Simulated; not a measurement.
# B2YIr3, PBE: a self-consistent calculation at fixed positions

Program: an electronic-structure code (development build), plane waves with its own PAW datasets. The cell matches entry 1510727 of the Crystallography Open Database, at 0.989 times its volume per atom.

## Input

Lengths are in Å, energies in eV and positions fractional. Keys for the starting density, mixing and convergence are left out.

```yaml
crystal:
  lattice:
    - [2.705758, 4.68128, 0.0]
    - [2.705758, -4.68128, 0.0]
    - [0.020473, 0.0, -3.087244]
  atoms:
    - { symbol: B, position: [0.332, 0.668, 0.0] }
    - { symbol: B, position: [0.668, 0.332, 0.0] }
    - { symbol: "Y", position: [0.0, 0.0, 0.0] }
    - { symbol: Ir, position: [0.5, 0.0, 0.5] }
    - { symbol: Ir, position: [0.0, 0.5, 0.5] }
    - { symbol: Ir, position: [0.5, 0.5, 0.5] }
kpoints:
  mp_grid: { grid: [4, 4, 6], shift: [0.0, 0.0, 0.5] }
magnetization:
  spin_polarized: false
scf:
  occupations: { method: fermi_dirac }
  lower_state_search: "off"
hamiltonian:
  pseudopotentials: { kind: paw }
  xc: pbe
basis:
  ecutwfc: 420
```

## Result

- Free energy: -39970.4856 eV per cell, -6661.7476 eV per atom (its zero depends on the PAW datasets)
- Energy extrapolated to zero smearing: -39970.4608 eV per cell
- Valence electrons: 68
- k-points at the start of the run: 30
- Spin: not polarised

Electrons near each atom are the smooth valence density's integral over a sphere (radii in Å: B 1.15, Y 1.40, Ir 1.40). The spheres may overlap, only waves up to 11 Å⁻¹ are summed, and the values aren't ionic charges.

| Atom | Electrons |
|---|---|
| B 1 | 3.27 |
| B 2 | 3.27 |
| Y 3 | 8.97 |
| Ir 4 | 16.43 |
| Ir 5 | 16.43 |
| Ir 6 | 16.40 |

Long-wave Fourier components of the smooth valence density, as its integral over the cell times exp(-iG·r), in electrons:

| h k l | d, Å | Re | Im |
|---|---|---|---|
| 0 1 0 | 4.685 | -7.82 | 0.00 |
| 1 0 0 | 4.685 | -7.82 | 0.00 |
| 1 -1 0 | 4.681 | -7.91 | 0.00 |
| 0 0 1 | 3.087 | -22.4 | 0.00 |
| 1 1 0 | 2.706 | -2.24 | 0.00 |
| 1 -2 0 | 2.704 | -2.24 | 0.00 |
| 2 -1 0 | 2.704 | -2.24 | 0.00 |
| 0 1 1 | 2.585 | 11.7 | 0.00 |
| 1 0 1 | 2.585 | 11.7 | 0.00 |
| 1 -1 1 | 2.577 | 11.6 | 0.00 |
| 1 -1 -1 | 2.577 | 11.6 | 0.00 |
| 0 1 -1 | 2.571 | 11.6 | 0.00 |
| 1 0 -1 | 2.571 | 11.6 | 0.00 |
| 0 2 0 | 2.343 | 24.9 | 0.00 |

This state isn't known to be the ground state.
